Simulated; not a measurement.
# Bi2PrBrO4, PBE: a self-consistent calculation at fixed positions

Program: an electronic-structure code (development build), plane waves with its own PAW datasets. The cell is strained, with displaced atoms. It was generated, and needn't be a real material.

## Input

Lengths are in Å, energies in eV and positions fractional. Keys for the starting density, mixing and convergence are left out.

```yaml
crystal:
  lattice:
    - [3.920784, -0.014322, -0.078346]
    - [-0.014322, 3.86949, -0.085268]
    - [-0.183673, -0.199902, 9.255455]
  atoms:
    - { symbol: Bi, position: [0.518061, 0.49964, 0.720004] }
    - { symbol: Bi, position: [0.496479, 0.50534, 0.276577] }
    - { symbol: Pr, position: [0.970074, 0.002671, 0.997079] }
    - { symbol: Br, position: [0.000854, 0.013378, 0.508954] }
    - { symbol: O, position: [0.514994, 0.99045, 0.839246] }
    - { symbol: O, position: [0.00123, 0.48087, 0.839745] }
    - { symbol: O, position: [0.480177, 0.985322, 0.148067] }
    - { symbol: O, position: [0.000608, 0.489733, 0.153222] }
kpoints:
  mp_grid: { grid: [5, 5, 2], shift: [0.5, 0.5, 0.5] }
magnetization:
  spin_polarized: false
scf:
  occupations: { method: fermi_dirac }
  lower_state_search: "off"
hamiltonian:
  pseudopotentials: { kind: paw }
  xc: pbe
basis:
  ecutwfc: 420
```

## Result

- Free energy: -36785.1439 eV per cell, -4598.1430 eV per atom (its zero depends on the PAW datasets)
- Energy extrapolated to zero smearing: -36784.9122 eV per cell
- Valence electrons: 74
- k-points at the start of the run: 25
- Spin: not polarised

Electrons near each atom are the smooth valence density's integral over a sphere (radii in Å: Bi 1.40, Pr 1.40, Br 1.40, O 0.95). The spheres may overlap, only waves up to 11 Å⁻¹ are summed, and the values aren't ionic charges.

| Atom | Electrons |
|---|---|
| Bi 1 | 12.77 |
| Bi 2 | 12.70 |
| Pr 3 | 10.50 |
| Br 4 | 6.08 |
| O 5 | 5.71 |
| O 6 | 5.69 |
| O 7 | 5.68 |
| O 8 | 5.68 |

Long-wave Fourier components of the smooth valence density, as its integral over the cell times exp(-iG·r), in electrons:

| h k l | d, Å | Re | Im |
|---|---|---|---|
| 0 0 1 | 9.243 | 13.5 | 0.94 |
| 0 0 2 | 4.622 | -15.0 | -1.18 |
| 1 0 0 | 3.918 | -7.79 | 2.09 |
| 0 1 0 | 3.867 | -7.77 | -0.35 |
| 1 0 -1 | 3.661 | 8.60 | 0.72 |
| 0 1 -1 | 3.624 | 6.07 | -0.41 |
| 1 0 1 | 3.557 | 4.26 | 1.31 |
| 0 1 1 | 3.513 | 7.33 | 0.58 |
| 0 0 3 | 3.081 | -6.92 | -0.58 |
| 1 0 -2 | 3.050 | 23.8 | 0.11 |
| 0 1 -2 | 3.032 | 23.4 | -0.59 |
| 1 0 2 | 2.931 | 21.5 | 0.64 |
| 0 1 2 | 2.904 | 22.7 | -0.28 |
| 1 -1 0 | 2.764 | 4.57 | 2.14 |

This state isn't known to be the ground state.
